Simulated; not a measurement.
# K2La2As2O8, a composed functional: a self-consistent calculation at fixed positions

Program: an electronic-structure code (development build), plane waves with its own PAW datasets. The cell is a known structure type with other elements put in, at an estimated volume. It was generated, and needn't be a real material.

## Input

Lengths are in Å, energies in eV and positions fractional. Keys for the starting density, mixing and convergence are left out.

```yaml
crystal:
  lattice:
    - [3.915951, 0.0, 0.0]
    - [0.0, 3.915951, 0.0]
    - [0.0, 0.0, 13.730371]
  atoms:
    - { symbol: K, position: [0.25, 0.25, 0.595] }
    - { symbol: K, position: [0.75, 0.75, 0.405] }
    - { symbol: La, position: [0.25, 0.25, 0.89446] }
    - { symbol: La, position: [0.75, 0.75, 0.10554] }
    - { symbol: As, position: [0.75, 0.75, 0.74203] }
    - { symbol: As, position: [0.25, 0.25, 0.25797] }
    - { symbol: O, position: [0.75, 0.25, 0.7723] }
    - { symbol: O, position: [0.25, 0.75, 0.7723] }
    - { symbol: O, position: [0.25, 0.75, 0.2277] }
    - { symbol: O, position: [0.75, 0.25, 0.2277] }
    - { symbol: O, position: [0.25, 0.25, 0.3897] }
    - { symbol: O, position: [0.75, 0.75, 0.6103] }
    - { symbol: O, position: [0.25, 0.25, 0.0681] }
    - { symbol: O, position: [0.75, 0.75, 0.9319] }
kpoints:
  mp_grid: { grid: [5, 5, 2], shift: [0.0, 0.0, 0.5] }
magnetization:
  spin_polarized: false
scf:
  occupations: { method: fermi_dirac }
  lower_state_search: "off"
hamiltonian:
  pseudopotentials: { kind: paw }
  xc:
    exchange: { pbe: { weight: 1.0, kappa: 0.833, mu: 0.17 } }
    correlation: pbe
basis:
  ecutwfc: 420
```

## Result

- Free energy: -29631.6617 eV per cell, -2116.5473 eV per atom (its zero depends on the PAW datasets)
- Energy extrapolated to zero smearing: -29631.6189 eV per cell
- Valence electrons: 118
- k-points at the start of the run: 6
- Spin: not polarised

Electrons near each atom are the smooth valence density's integral over a sphere (radii in Å: K 1.40, La 1.40, As 1.40, O 0.95). The spheres may overlap, only waves up to 11 Å⁻¹ are summed, and the values aren't ionic charges.

| Atom | Electrons |
|---|---|
| K 1 | 7.87 |
| K 2 | 7.87 |
| La 3 | 8.17 |
| La 4 | 8.17 |
| As 5 | 14.76 |
| As 6 | 14.76 |
| O 7 | 5.68 |
| O 8 | 5.68 |
| O 9 | 5.68 |
| O 10 | 5.68 |
| O 11 | 5.65 |
| O 12 | 5.65 |
| O 13 | 5.57 |
| O 14 | 5.57 |

Long-wave Fourier components of the smooth valence density, as its integral over the cell times exp(-iG·r), in electrons:

| h k l | d, Å | Re | Im |
|---|---|---|---|
| 0 0 1 | 13.730 | 5.52 | 0.00 |
| 0 0 2 | 6.865 | -29.3 | 0.00 |
| 0 0 3 | 4.577 | 0.70 | 0.00 |
| 0 1 1 | 3.766 | -19.4 | 0.00 |
| 0 1 -1 | 3.766 | 19.4 | 0.00 |
| 1 0 1 | 3.766 | -19.4 | 0.00 |
| 1 0 -1 | 3.766 | 19.4 | 0.00 |
| 0 0 4 | 3.433 | 9.55 | 0.00 |
| 0 1 2 | 3.401 | 3.35 | 0.00 |
| 0 1 -2 | 3.401 | -3.35 | 0.00 |
| 1 0 2 | 3.401 | 3.35 | 0.00 |
| 1 0 -2 | 3.401 | -3.35 | 0.00 |
| 0 1 3 | 2.975 | 19.8 | 0.00 |
| 0 1 -3 | 2.975 | -19.8 | 0.00 |

This state isn't known to be the ground state.
